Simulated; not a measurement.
# GdH2, a composed functional: a self-consistent calculation at fixed positions

Program: an electronic-structure code (development build), plane waves with its own PAW datasets. The cell is strained, with displaced atoms. It was generated, and needn't be a real material.

## Input

Lengths are in Å, energies in eV and positions fractional. Keys for the starting density, mixing and convergence are left out.

```yaml
crystal:
  lattice:
    - [-0.075593, 2.612973, 2.668532]
    - [2.52576, 0.025324, 2.567615]
    - [2.560808, 2.547103, -0.009723]
  atoms:
    - { symbol: Gd, position: [0.01516, 0.050278, 0.009335] }
    - { symbol: H, position: [0.165465, 0.319944, 0.239366] }
    - { symbol: H, position: [0.719257, 0.737641, 0.78031] }
kpoints:
  mp_grid: { grid: [6, 6, 6], shift: [0.0, 0.0, 0.0] }
magnetization:
  spin_polarized: false
scf:
  occupations: { method: tetrahedron }
  lower_state_search: "off"
hamiltonian:
  pseudopotentials: { kind: paw }
  xc: { exchange: { rpbe: 0.87, rpw86: 0.13 }, correlation: lyp }
basis:
  ecutwfc: 420
```

## Result

- Free energy: -9368.1515 eV per cell, -3122.7172 eV per atom (its zero depends on the PAW datasets)
- Valence electrons: 20
- k-points at the start of the run: 112
- Spin: not polarised

Electrons near each atom are the smooth valence density's integral over a sphere (radii in Å: Gd 1.40, H 0.66). The spheres may overlap, only waves up to 11 Å⁻¹ are summed, and the values aren't ionic charges.

| Atom | Electrons |
|---|---|
| Gd 1 | 15.99 |
| H 2 | 0.76 |
| H 3 | 0.75 |

Long-wave Fourier components of the smooth valence density, as the integral over the cell of the density times exp(-iG·r), in electrons:

| h k l | d, Å | Re | Im |
|---|---|---|---|
| 1 0 0 | 3.083 | 11.1 | -0.91 |
| 0 0 1 | 2.981 | 10.7 | -0.64 |
| 1 1 1 | 2.967 | 9.29 | -4.71 |
| 0 1 0 | 2.929 | 9.44 | -3.14 |
| 1 1 0 | 2.620 | 7.08 | -4.02 |
| 0 1 1 | 2.579 | 7.13 | -3.00 |
| 1 0 1 | 2.566 | 7.67 | -1.83 |
| 1 0 -1 | 1.878 | 6.87 | 0.16 |
| 2 1 1 | 1.866 | 5.85 | -2.74 |
| 1 -1 0 | 1.833 | 6.32 | 1.70 |
| 1 1 2 | 1.806 | 5.69 | -2.77 |
| 0 1 -1 | 1.802 | 6.19 | -1.51 |
| 1 2 1 | 1.800 | 4.80 | -3.98 |
| 2 1 0 | 1.611 | 3.77 | -2.13 |

A later search on this cell and these settings reached a state 1.5 meV per atom lower, so the state above isn't the ground state. Spin polarisation was switched off, and a magnetic state may lie much lower.
